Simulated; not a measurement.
# Se4In2Zn, PBE: a self-consistent calculation at fixed positions

Program: an electronic-structure code (development build), plane waves with its own PAW datasets. The cell matches entry 1537376 of the Crystallography Open Database, at 1.046 times its volume per atom.

## Input

Lengths are in Å, energies in eV and positions fractional. Keys for the starting density, mixing and convergence are left out.

```yaml
crystal:
  lattice:
    - [0.0, 5.796766, 0.0]
    - [5.796766, 0.0, 0.0]
    - [2.898383, 2.898383, -5.795751]
  atoms:
    - { symbol: Se, position: [0.35, 0.39, 0.74] }
    - { symbol: Se, position: [0.61, 0.09, 0.26] }
    - { symbol: Se, position: [0.91, 0.87, 0.74] }
    - { symbol: Se, position: [0.13, 0.65, 0.26] }
    - { symbol: In, position: [0.75, 0.25, 0.5] }
    - { symbol: Zn, position: [0.0, 0.0, 0.0] }
    - { symbol: In, position: [0.5, 0.5, 0.0] }
kpoints:
  mp_grid: { grid: [4, 4, 3], shift: [0.0, 0.0, 0.0] }
magnetization:
  spin_polarized: false
scf:
  occupations: { method: fermi_dirac }
  lower_state_search: "off"
hamiltonian:
  pseudopotentials: { kind: paw }
  xc: pbe
basis:
  ecutwfc: 420
```

## Result

- Free energy: -36395.2224 eV per cell, -5199.3175 eV per atom (its zero depends on the PAW datasets)
- Energy extrapolated to zero smearing: -36395.2220 eV per cell
- Valence electrons: 102
- k-points at the start of the run: 26
- Spin: not polarised

Electrons near each atom are the smooth valence density's integral over a sphere (radii in Å: Se 1.40, In 1.40, Zn 1.40). The spheres may overlap, only waves up to 11 Å⁻¹ are summed, and the values aren't ionic charges.

| Atom | Electrons |
|---|---|
| Se 1 | 15.02 |
| Se 2 | 15.02 |
| Se 3 | 15.03 |
| Se 4 | 15.03 |
| In 5 | 11.46 |
| Zn 6 | 11.27 |
| In 7 | 11.47 |

Long-wave Fourier components of the smooth valence density, as its integral over the cell times exp(-iG·r), in electrons:

| h k l | d, Å | Re | Im |
|---|---|---|---|
| 0 0 1 | 5.796 | 7.06 | 0.00 |
| 0 1 0 | 5.185 | 2.33 | -5.31 |
| 0 1 1 | 5.185 | 2.33 | 5.31 |
| 1 0 0 | 5.185 | 2.33 | 5.31 |
| 1 0 1 | 5.185 | 2.33 | -5.31 |
| 1 1 1 | 4.099 | 8.94 | 0.00 |
| 1 -1 0 | 4.099 | 8.94 | 0.00 |
| 1 1 0 | 3.347 | 25.4 | 45.6 |
| 1 1 2 | 3.347 | 25.4 | -45.6 |
| 1 -1 1 | 3.347 | 25.4 | 45.6 |
| 1 -1 -1 | 3.347 | 25.4 | -45.6 |
| 0 1 2 | 3.215 | -1.39 | -11.4 |
| 0 1 -1 | 3.215 | -1.39 | 11.4 |
| 1 0 2 | 3.215 | -1.39 | 11.4 |

This state isn't known to be the ground state.
